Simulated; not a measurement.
# Cr2Er2F10, a composed functional +U: a self-consistent calculation at fixed positions

Program: an electronic-structure code (development build), plane waves with its own PAW datasets. The cell is a known structure type with other elements put in, at an estimated volume. It was generated, and needn't be a real material.

## Input

Lengths are in Å, energies in eV and positions fractional. Keys for the starting density, mixing and convergence are left out.

```yaml
crystal:
  lattice:
    - [4.603463, 3.270143, 0.0]
    - [4.603463, -3.270143, 0.0]
    - [3.29868, 0.0, -6.928274]
  atoms:
    - { symbol: Cr, position: [0.0, 0.0, 0.0] }
    - { symbol: Cr, position: [0.0, 0.0, 0.5] }
    - { symbol: Er, position: [0.4993, 0.5007, 0.75] }
    - { symbol: Er, position: [0.5007, 0.4993, 0.25] }
    - { symbol: F, position: [0.8943, 0.1057, 0.75] }
    - { symbol: F, position: [0.1057, 0.8943, 0.25] }
    - { symbol: F, position: [0.7407, 0.3203, 0.0293] }
    - { symbol: F, position: [0.6797, 0.2593, 0.4707] }
    - { symbol: F, position: [0.2593, 0.6797, 0.9707] }
    - { symbol: F, position: [0.3203, 0.7407, 0.5293] }
    - { symbol: F, position: [0.2853, 0.2079, 0.897] }
    - { symbol: F, position: [0.7921, 0.7147, 0.603] }
    - { symbol: F, position: [0.7147, 0.7921, 0.103] }
    - { symbol: F, position: [0.2079, 0.2853, 0.397] }
kpoints:
  mp_grid: { grid: [4, 4, 3], shift: [0.0, 0.0, 0.5] }
magnetization:
  spin_polarized: false
scf:
  occupations: { method: fermi_dirac }
hamiltonian:
  pseudopotentials: { kind: paw }
  xc: { exchange: { b88: 0.15, rpbe: 0.85 }, correlation: lyp }
  hubbard:
    projectors: all-electron-ortho-atomic
    sites:
      - { species: Cr, l: d, u_eff: 1.24 }
      - { species: Er, l: f, u_eff: 2.21 }
basis:
  ecutwfc: 420
```

## Result

- Free energy: -39071.2330 eV per cell, -2790.8024 eV per atom (its zero depends on the PAW datasets)
- Energy extrapolated to zero smearing: -39070.9841 eV per cell
- Valence electrons: 142
- k-points at the start of the run: 26 (the crystal's symmetry wasn't imposed)
- Spin: not polarised

Electrons near each atom are the smooth valence density's integral over a sphere (radii in Å: Cr 1.40, Er 1.40, F 0.96). The spheres may overlap, only waves up to 11 Å⁻¹ are summed, and the values aren't ionic charges.

| Atom | Electrons |
|---|---|
| Cr 1 | 13.52 |
| Cr 2 | 13.52 |
| Er 3 | 20.19 |
| Er 4 | 20.19 |
| F 5 | 6.73 |
| F 6 | 6.73 |
| F 7 | 6.78 |
| F 8 | 6.78 |
| F 9 | 6.78 |
| F 10 | 6.78 |
| F 11 | 6.73 |
| F 12 | 6.73 |
| F 13 | 6.73 |
| F 14 | 6.73 |

Eigenvalues of the Hubbard occupation matrices (for one spin):

- Cr 1 3d: 0.10 0.16 0.18 0.84 0.90
- Cr 2 3d: 0.09 0.16 0.18 0.84 0.90
- Er 3 4f: 0.02 0.77 0.99 0.99 1.00 1.00 1.00
- Er 4 4f: 0.02 0.77 0.99 0.99 1.00 1.00 1.00

Long-wave Fourier components of the smooth valence density, as its integral over the cell times exp(-iG·r), in electrons:

| h k l | d, Å | Re | Im |
|---|---|---|---|
| 0 1 0 | 5.140 | -8.92 | 0.00 |
| 1 0 0 | 5.140 | -8.93 | 0.00 |
| 0 1 1 | 4.781 | 3.57 | 0.00 |
| 1 0 1 | 4.781 | -3.58 | 0.00 |
| 1 1 0 | 4.156 | 66.3 | 0.00 |
| 0 1 -1 | 3.686 | -2.81 | 0.00 |
| 1 0 -1 | 3.686 | 2.79 | 0.00 |
| 1 1 2 | 3.503 | -11.8 | 0.00 |
| 0 0 2 | 3.464 | 5.10 | 0.00 |
| 0 1 2 | 3.309 | 58.2 | 0.00 |
| 1 0 2 | 3.309 | 58.2 | 0.00 |
| 1 -1 0 | 3.270 | 53.0 | 0.00 |
| 1 -1 1 | 2.957 | -6.75 | 0.00 |
| 1 -1 -1 | 2.957 | 6.73 | 0.00 |

This state isn't known to be the ground state.
